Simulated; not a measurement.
# Pb4Te4Mn2, PBE: a self-consistent calculation at fixed positions

Program: an electronic-structure code (development build), plane waves with its own PAW datasets. The cell is a known structure type with other elements put in, at an estimated volume. It was generated, and needn't be a real material.

## Input

Lengths are in Å, energies in eV and positions fractional. Keys for the starting density, mixing and convergence are left out.

```yaml
crystal:
  lattice:
    - [0.0, 0.0, 6.791632]
    - [7.575538, 0.0, 0.0]
    - [3.787769, 7.22925, -3.395816]
  atoms:
    - { symbol: Pb, position: [0.14641, 0.18569, 0.29282] }
    - { symbol: Pb, position: [0.85359, 0.81431, 0.70718] }
    - { symbol: Pb, position: [0.35359, 0.47851, 0.70718] }
    - { symbol: Pb, position: [0.64641, 0.52149, 0.29282] }
    - { symbol: Te, position: [0.89905, 0.28505, 0.7981] }
    - { symbol: Te, position: [0.10095, 0.71495, 0.2019] }
    - { symbol: Te, position: [0.60095, 0.08315, 0.2019] }
    - { symbol: Te, position: [0.39905, 0.91685, 0.7981] }
    - { symbol: Mn, position: [0.25, 0.0, 0.0] }
    - { symbol: Mn, position: [0.75, 0.0, 0.0] }
kpoints:
  mp_grid: { grid: [3, 3, 3], shift: [0.0, 0.0, 0.5] }
magnetization:
  spin_polarized: false
scf:
  occupations: { method: fermi_dirac }
  lower_state_search: "off"
hamiltonian:
  pseudopotentials: { kind: paw }
  xc: pbe
basis:
  ecutwfc: 420
```

## Result

- Free energy: -83339.8330 eV per cell, -8333.9833 eV per atom (its zero depends on the PAW datasets)
- Energy extrapolated to zero smearing: -83339.5932 eV per cell
- Valence electrons: 150
- k-points at the start of the run: 8
- Spin: not polarised

Electrons near each atom are the smooth valence density's integral over a sphere (radii in Å: Pb 1.40, Te 1.40, Mn 1.40). The spheres may overlap, only waves up to 11 Å⁻¹ are summed, and the values aren't ionic charges.

| Atom | Electrons |
|---|---|
| Pb 1 | 11.78 |
| Pb 2 | 11.78 |
| Pb 3 | 11.78 |
| Pb 4 | 11.78 |
| Te 5 | 14.06 |
| Te 6 | 14.06 |
| Te 7 | 14.06 |
| Te 8 | 14.06 |
| Mn 9 | 14.33 |
| Mn 10 | 14.33 |

Long-wave Fourier components of the smooth valence density, as its integral over the cell times exp(-iG·r), in electrons:

| h k l | d, Å | Re | Im |
|---|---|---|---|
| 0 0 1 | 7.229 | 32.1 | 0.00 |
| 0 1 0 | 6.710 | 31.6 | 0.00 |
| 0 1 1 | 6.710 | 31.6 | 0.00 |
| 1 1 1 | 4.144 | 8.80 | 0.00 |
| 1 1 -1 | 4.144 | -8.80 | 0.00 |
| 1 -1 0 | 4.144 | -8.80 | 0.00 |
| 1 -1 -2 | 4.144 | 8.80 | 0.00 |
| 0 1 2 | 4.066 | 35.5 | 0.00 |
| 0 1 -1 | 4.066 | 35.5 | 0.00 |
| 0 2 1 | 3.788 | -25.3 | 0.00 |
| 0 0 2 | 3.615 | -42.9 | 0.00 |
| 2 0 -1 | 3.396 | 52.2 | 0.00 |
| 0 2 0 | 3.355 | 18.3 | 0.00 |
| 0 2 2 | 3.355 | 18.3 | 0.00 |

This state isn't known to be the ground state.
